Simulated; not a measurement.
# Cs3Se2F8HMn, a composed functional: a self-consistent calculation at fixed positions

Program: an electronic-structure code (development build), plane waves with its own PAW datasets. The cell is a crystal's, with a point defect. It was generated, and needn't be a real material.

## Input

Lengths are in Å, energies in eV and positions fractional. Keys for the starting density, mixing and convergence are left out.

```yaml
crystal:
  lattice:
    - [5.855394, 3.191186, 0.031722]
    - [5.923698, -3.30768, -0.062871]
    - [3.505396, -0.150062, -8.355305]
  atoms:
    - { symbol: Cs, position: [0.996864, 0.001497, 0.005337] }
    - { symbol: Cs, position: [0.211536, 0.195911, 0.396887] }
    - { symbol: Cs, position: [0.818885, 0.752854, 0.613244] }
    - { symbol: Se, position: [0.43064, 0.429563, 0.769088] }
    - { symbol: Se, position: [0.596683, 0.572081, 0.239766] }
    - { symbol: F, position: [0.684192, 0.261691, 0.312564] }
    - { symbol: F, position: [0.736265, 0.289686, 0.695832] }
    - { symbol: F, position: [0.295161, 0.708189, 0.68613] }
    - { symbol: F, position: [0.265686, 0.705488, 0.315401] }
    - { symbol: F, position: [0.39337, 0.370455, 0.979471] }
    - { symbol: F, position: [0.62098, 0.609867, 0.015735] }
    - { symbol: F, position: [0.304872, 0.279078, 0.739734] }
    - { symbol: F, position: [0.720897, 0.68152, 0.27] }
    - { symbol: H, position: [0.508153, 0.520546, 0.987575] }
    - { symbol: Mn, position: [0.501522, 0.108305, 0.94869] }
kpoints:
  mp_grid: { grid: [3, 3, 2], shift: [0.0, 0.5, 0.0] }
magnetization:
  spin_polarized: false
scf:
  occupations: { method: methfessel_paxton, width: 0.0816 }
  lower_state_search: "off"
hamiltonian:
  pseudopotentials: { kind: paw }
  xc: { exchange: r2scan, correlation: pbe }
total_charge: 1
basis:
  ecutwfc: 500
```

## Result

- Free energy: -38394.6807 eV per cell, -2559.6454 eV per atom (its zero depends on the PAW datasets)
- Energy extrapolated to zero smearing: -38394.6830 eV per cell
- Valence electrons: 130
- k-points at the start of the run: 10
- Spin: not polarised

Electrons near each atom are the smooth valence density's integral over a sphere (radii in Å: Cs 1.40, Se 1.40, F 0.96, H 0.66, Mn 1.40). The spheres may overlap, only waves up to 11 Å⁻¹ are summed, and the values aren't ionic charges.

| Atom | Electrons |
|---|---|
| Cs 1 | 6.69 |
| Cs 2 | 6.67 |
| Cs 3 | 6.67 |
| Se 4 | 18.02 |
| Se 5 | 17.46 |
| F 6 | 6.79 |
| F 7 | 6.82 |
| F 8 | 6.93 |
| F 9 | 6.75 |
| F 10 | 7.04 |
| F 11 | 6.74 |
| F 12 | 6.82 |
| F 13 | 7.06 |
| H 14 | 0.55 |
| Mn 15 | 15.73 |

Long-wave Fourier components of the smooth valence density, as its integral over the cell times exp(-iG·r), in electrons:

| h k l | d, Å | Re | Im |
|---|---|---|---|
| 0 0 1 | 8.344 | 15.0 | 4.97 |
| 1 1 1 | 5.665 | -33.6 | 6.53 |
| 0 1 0 | 5.593 | -25.8 | -9.28 |
| 1 0 0 | 5.554 | -46.6 | 2.32 |
| 1 1 0 | 5.425 | 17.7 | 7.89 |
| 0 1 1 | 5.220 | 24.4 | -7.17 |
| 1 0 1 | 5.049 | -0.91 | -3.88 |
| 1 0 -1 | 4.290 | -37.4 | 6.09 |
| 0 1 -1 | 4.227 | -16.4 | -11.0 |
| 1 1 2 | 4.186 | -31.9 | 1.77 |
| 0 0 2 | 4.172 | -24.9 | 10.2 |
| 1 1 -1 | 3.906 | 26.0 | 8.85 |
| 0 1 2 | 3.776 | 46.1 | -0.68 |
| 1 0 2 | 3.657 | 22.1 | -12.8 |

This state isn't known to be the ground state.
